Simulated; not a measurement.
# Ga4Pr4, PBE: a self-consistent calculation at fixed positions

Program: an electronic-structure code (development build), plane waves with its own PAW datasets. The cell matches entry 1523849 of the Crystallography Open Database, at 1.016 times its volume per atom.

## Input

Lengths are in Å, energies in eV and positions fractional. Keys for the starting density, mixing and convergence are left out.

```yaml
crystal:
  lattice:
    - [2.23819379, 5.696535, 0.0]
    - [4.47638758, -11.39307, 0.0]
    - [0.0, 0.0, -4.21797976]
  atoms:
    - { symbol: Ga, position: [0.356, 0.322, 0.75] }
    - { symbol: Ga, position: [0.356, 0.822, 0.75] }
    - { symbol: Ga, position: [0.644, 0.178, 0.25] }
    - { symbol: Ga, position: [0.644, 0.678, 0.25] }
    - { symbol: Pr, position: [0.075, 0.4625, 0.75] }
    - { symbol: Pr, position: [0.075, 0.9625, 0.75] }
    - { symbol: Pr, position: [0.925, 0.0375, 0.25] }
    - { symbol: Pr, position: [0.925, 0.5375, 0.25] }
kpoints:
  mp_grid: { grid: [4, 2, 4], shift: [0.0, 0.0, 0.0] }
magnetization:
  spin_polarized: true
scf:
  occupations: { method: fermi_dirac }
hamiltonian:
  pseudopotentials: { kind: paw }
  xc: pbe
basis:
  ecutwfc: 420
```

## Result

- Free energy: -42871.9915 eV per cell, -5358.9989 eV per atom (its zero depends on the PAW datasets)
- Energy extrapolated to zero smearing: -42871.6254 eV per cell
- Valence electrons: 104
- k-points at the start of the run: 20 (the crystal's symmetry wasn't imposed)
- Spin: collinear
- Total spin moment of the cell: about 0.0 μB

Electrons near each atom are the smooth valence density's integral over a sphere (radii in Å: Ga 1.40, Pr 1.40). The spheres may overlap, only waves up to 11 Å⁻¹ are summed, and the values aren't ionic charges. The spin moments are the program's own, from other spheres that don't overlap.

| Atom | Electrons | Spin moment, μB |
|---|---|---|
| Ga 1 | 11.84 | 0.01 |
| Ga 2 | 11.84 | -0.01 |
| Ga 3 | 11.84 | -0.01 |
| Ga 4 | 11.84 | 0.01 |
| Pr 5 | 10.76 | 2.08 |
| Pr 6 | 10.76 | -2.08 |
| Pr 7 | 10.76 | -2.08 |
| Pr 8 | 10.76 | 2.08 |

Long-wave Fourier components of the smooth valence density, as its integral over the cell times exp(-iG·r), in electrons:

| h k l | d, Å | Re | Im |
|---|---|---|---|
| 1 -2 0 | 5.697 | 12.7 | 0.00 |
| 0 2 0 | 4.166 | 2.99 | 0.00 |
| 1 0 0 | 4.166 | 2.99 | 0.00 |
| 1 -2 1 | 3.390 | -16.5 | 0.00 |
| 1 -2 -1 | 3.390 | 16.5 | 0.00 |
| 0 2 1 | 2.964 | -38.0 | 0.00 |
| 0 2 -1 | 2.964 | 38.0 | 0.00 |
| 1 0 1 | 2.964 | 38.0 | 0.00 |
| 1 0 -1 | 2.964 | -38.0 | 0.00 |
| 1 -4 0 | 2.896 | 36.0 | 0.00 |
| 2 -2 0 | 2.896 | 36.0 | 0.00 |
| 2 -4 0 | 2.848 | -37.0 | 0.00 |
| 1 -4 1 | 2.387 | 28.0 | 0.00 |
| 1 -4 -1 | 2.387 | -28.0 | 0.00 |

This state isn't known to be the ground state. An open f shell has many self-consistent states, and a run often ends in a higher one.
